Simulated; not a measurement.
# Cd6As6, a composed functional: a self-consistent calculation at fixed positions

Program: an electronic-structure code (development build), plane waves with its own PAW datasets. The cell is a known structure type with other elements put in, then strained and with its atoms displaced. It was generated, and needn't be a real material.

## Input

Lengths are in Å, energies in eV and positions fractional. Keys for the starting density, mixing and convergence are left out.

```yaml
crystal:
  lattice:
    - [4.186128, 4.554853, -0.009353]
    - [4.027226, -4.414901, 0.141324]
    - [1.426556, 0.151871, -8.043653]
  atoms:
    - { symbol: Cd, position: [0.161733, 0.82271, 0.989818] }
    - { symbol: Cd, position: [0.844929, 0.172892, 0.494259] }
    - { symbol: Cd, position: [0.640566, 0.339817, 0.929536] }
    - { symbol: Cd, position: [0.368823, 0.643445, 0.430051] }
    - { symbol: As, position: [0.175048, 0.074313, 0.677332] }
    - { symbol: As, position: [0.047436, 0.164349, 0.200307] }
    - { symbol: As, position: [0.040017, 0.446468, 0.966959] }
    - { symbol: As, position: [0.480851, 0.029156, 0.445058] }
    - { symbol: As, position: [0.395122, 0.350077, 0.260179] }
    - { symbol: As, position: [0.326964, 0.411188, 0.738424] }
    - { symbol: Cd, position: [0.621577, 0.877473, 0.963454] }
    - { symbol: Cd, position: [0.877057, 0.631773, 0.467661] }
kpoints:
  mp_grid: { grid: [3, 3, 3], shift: [0.0, 0.0, 0.0] }
magnetization:
  spin_polarized: false
scf:
  occupations: { method: fermi_dirac }
  lower_state_search: "off"
hamiltonian:
  pseudopotentials: { kind: paw }
  xc: { exchange: b88, correlation: pbe }
basis:
  ecutwfc: 420
```

## Result

- Free energy: -78837.7587 eV per cell, -6569.8132 eV per atom (its zero depends on the PAW datasets)
- Energy extrapolated to zero smearing: -78837.6859 eV per cell
- Valence electrons: 210
- k-points at the start of the run: 14
- Spin: not polarised

Electrons near each atom are the smooth valence density's integral over a sphere (radii in Å: Cd 1.40, As 1.40). The spheres may overlap, only waves up to 11 Å⁻¹ are summed, and the values aren't ionic charges.

| Atom | Electrons |
|---|---|
| Cd 1 | 18.85 |
| Cd 2 | 18.91 |
| Cd 3 | 18.78 |
| Cd 4 | 19.04 |
| As 5 | 14.13 |
| As 6 | 14.09 |
| As 7 | 14.29 |
| As 8 | 14.27 |
| As 9 | 14.20 |
| As 10 | 14.21 |
| Cd 11 | 18.67 |
| Cd 12 | 18.67 |

Long-wave Fourier components of the smooth valence density, as its integral over the cell times exp(-iG·r), in electrons:

| h k l | d, Å | Re | Im |
|---|---|---|---|
| 0 0 1 | 8.062 | -3.43 | -1.56 |
| 1 0 0 | 6.100 | -2.41 | -15.7 |
| 0 1 0 | 5.928 | -3.57 | -17.5 |
| 1 0 1 | 5.234 | 2.80 | -2.21 |
| 0 1 1 | 5.005 | 0.27 | 2.76 |
| 0 1 -1 | 4.576 | -2.48 | 2.89 |
| 1 0 -1 | 4.564 | 1.83 | -1.76 |
| 1 -1 0 | 4.481 | -4.92 | 8.02 |
| 1 1 0 | 4.054 | 9.50 | 1.31 |
| 0 0 2 | 4.031 | 59.9 | 36.6 |
| 1 -1 1 | 3.973 | 3.41 | -9.87 |
| 1 1 1 | 3.876 | -0.63 | 2.06 |
| 1 -1 -1 | 3.863 | -15.5 | -8.29 |
| 1 0 2 | 3.606 | -9.53 | 13.3 |

This state isn't known to be the ground state.
